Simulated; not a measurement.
# Au4HfScIn2, PBE: a self-consistent calculation at fixed positions

Program: an electronic-structure code (development build), plane waves with its own PAW datasets. The cell is a crystal's, with a point defect. It was generated, and needn't be a real material.

## Input

Lengths are in Å, energies in eV and positions fractional. Keys for the starting density, mixing and convergence are left out.

```yaml
crystal:
  lattice:
    - [-3.157834, -0.011224, 3.208013]
    - [3.23897, -0.041809, 3.289149]
    - [-0.030585, 6.324475, -0.053033]
  atoms:
    - { symbol: Au, position: [0.008022, 0.508413, 0.255261] }
    - { symbol: Au, position: [0.513597, 0.034171, 0.753698] }
    - { symbol: Au, position: [0.023895, 0.505916, 0.741732] }
    - { symbol: Au, position: [0.503026, 0.976958, 0.240296] }
    - { symbol: Hf, position: [0.97094, 0.020833, 0.997658] }
    - { symbol: Sc, position: [0.500067, 0.490568, 0.511307] }
    - { symbol: In, position: [0.009497, 0.000586, 0.499379] }
    - { symbol: In, position: [0.498577, 0.507919, 0.01838] }
kpoints:
  mp_grid: { grid: [4, 4, 3], shift: [0.0, 0.5, 0.0] }
magnetization:
  spin_polarized: false
scf:
  occupations: { method: fermi_dirac }
  lower_state_search: "off"
hamiltonian:
  pseudopotentials: { kind: paw }
  xc: pbe
basis:
  ecutwfc: 420
```

## Result

- Free energy: -81651.5701 eV per cell, -10206.4463 eV per atom (its zero depends on the PAW datasets)
- Energy extrapolated to zero smearing: -81651.5159 eV per cell
- Valence electrons: 139
- k-points at the start of the run: 24
- Spin: not polarised

Electrons near each atom are the smooth valence density's integral over a sphere (radii in Å: Au 1.40, Hf 1.40, Sc 1.40, In 1.40). The spheres may overlap, only waves up to 11 Å⁻¹ are summed, and the values aren't ionic charges.

| Atom | Electrons |
|---|---|
| Au 1 | 18.20 |
| Au 2 | 18.22 |
| Au 3 | 18.18 |
| Au 4 | 18.23 |
| Hf 5 | 24.24 |
| Sc 6 | 9.91 |
| In 7 | 11.82 |
| In 8 | 11.87 |

Long-wave Fourier components of the smooth valence density, as its integral over the cell times exp(-iG·r), in electrons:

| h k l | d, Å | Re | Im |
|---|---|---|---|
| 0 0 1 | 6.324 | 13.8 | -0.30 |
| 0 1 0 | 4.615 | 12.4 | -2.53 |
| 1 0 0 | 4.501 | 12.5 | 1.76 |
| 0 1 -1 | 3.761 | 6.26 | -2.26 |
| 0 1 1 | 3.696 | 16.7 | -1.05 |
| 1 0 -1 | 3.675 | 6.32 | 3.58 |
| 1 0 1 | 3.659 | 7.07 | 4.80 |
| 1 1 0 | 3.248 | -7.93 | 6.30 |
| 1 -1 0 | 3.197 | -9.27 | 7.05 |
| 0 0 2 | 3.162 | -8.68 | -3.57 |
| 1 1 -1 | 2.908 | 16.7 | 0.15 |
| 1 1 1 | 2.870 | 4.95 | 0.89 |
| 1 -1 1 | 2.864 | 11.9 | 6.23 |
| 1 -1 -1 | 2.843 | 7.87 | 6.56 |

This state isn't known to be the ground state.
